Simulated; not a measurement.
# Sn3Pd3Mn3, a composed functional: a self-consistent calculation at fixed positions

Program: an electronic-structure code (development build), plane waves with its own PAW datasets. The cell is a known structure type with other elements put in, at an estimated volume. It was generated, and needn't be a real material.

## Input

Lengths are in Å, energies in eV and positions fractional. Keys for the starting density, mixing and convergence are left out.

```yaml
crystal:
  lattice:
    - [3.541373, 6.133835, 0.0]
    - [-3.541373, 6.133835, 0.0]
    - [0.0, 0.0, 3.816084]
  atoms:
    - { symbol: Sn, position: [0.3333, 0.3334, 0.0] }
    - { symbol: Sn, position: [0.6667, 0.6666, 0.0] }
    - { symbol: Sn, position: [0.0, 0.0, 0.5] }
    - { symbol: Pd, position: [0.2589, 0.7411, 0.0] }
    - { symbol: Pd, position: [0.7411, 0.0, 0.0] }
    - { symbol: Pd, position: [0.0, 0.2589, 0.0] }
    - { symbol: Mn, position: [0.5914, 0.4086, 0.5] }
    - { symbol: Mn, position: [0.4086, 0.0, 0.5] }
    - { symbol: Mn, position: [0.0, 0.5914, 0.5] }
kpoints:
  mp_grid: { grid: [3, 3, 5], shift: [0.0, 0.0, 0.0] }
magnetization:
  spin_polarized: false
scf:
  occupations: { method: fermi_dirac }
  lower_state_search: "off"
hamiltonian:
  pseudopotentials: { kind: paw }
  xc: { exchange: r2scan, correlation: pbe }
basis:
  ecutwfc: 500
```

## Result

- Free energy: -50775.4852 eV per cell, -5641.7206 eV per atom (its zero depends on the PAW datasets)
- Energy extrapolated to zero smearing: -50775.2859 eV per cell
- Valence electrons: 141
- k-points at the start of the run: 12
- Spin: not polarised

Electrons near each atom are the smooth valence density's integral over a sphere (radii in Å: Sn 1.40, Pd 1.40, Mn 1.40). The spheres may overlap, only waves up to 11 Å⁻¹ are summed, and the values aren't ionic charges.

| Atom | Electrons |
|---|---|
| Sn 1 | 12.36 |
| Sn 2 | 12.36 |
| Sn 3 | 12.46 |
| Pd 4 | 17.37 |
| Pd 5 | 17.37 |
| Pd 6 | 17.37 |
| Mn 7 | 14.05 |
| Mn 8 | 14.05 |
| Mn 9 | 14.05 |

Long-wave Fourier components of the smooth valence density, as its integral over the cell times exp(-iG·r), in electrons:

| h k l | d, Å | Re | Im |
|---|---|---|---|
| 0 1 0 | 6.134 | 5.09 | 0.00 |
| 1 0 0 | 6.134 | 5.10 | 0.00 |
| 1 1 0 | 6.134 | 5.10 | 0.00 |
| 0 0 1 | 3.816 | 15.4 | 0.00 |
| 1 2 0 | 3.541 | -1.18 | 4.93 |
| 1 -1 0 | 3.541 | -1.18 | 4.93 |
| 2 1 0 | 3.541 | -1.18 | -4.93 |
| 0 1 1 | 3.240 | 1.00 | 0.00 |
| 0 1 -1 | 3.240 | 1.00 | 0.00 |
| 1 0 1 | 3.240 | 1.01 | 0.00 |
| 1 0 -1 | 3.240 | 1.01 | 0.00 |
| 1 1 1 | 3.240 | 1.01 | 0.00 |
| 1 1 -1 | 3.240 | 1.01 | 0.00 |
| 0 2 0 | 3.067 | 7.35 | 0.00 |

This state isn't known to be the ground state.
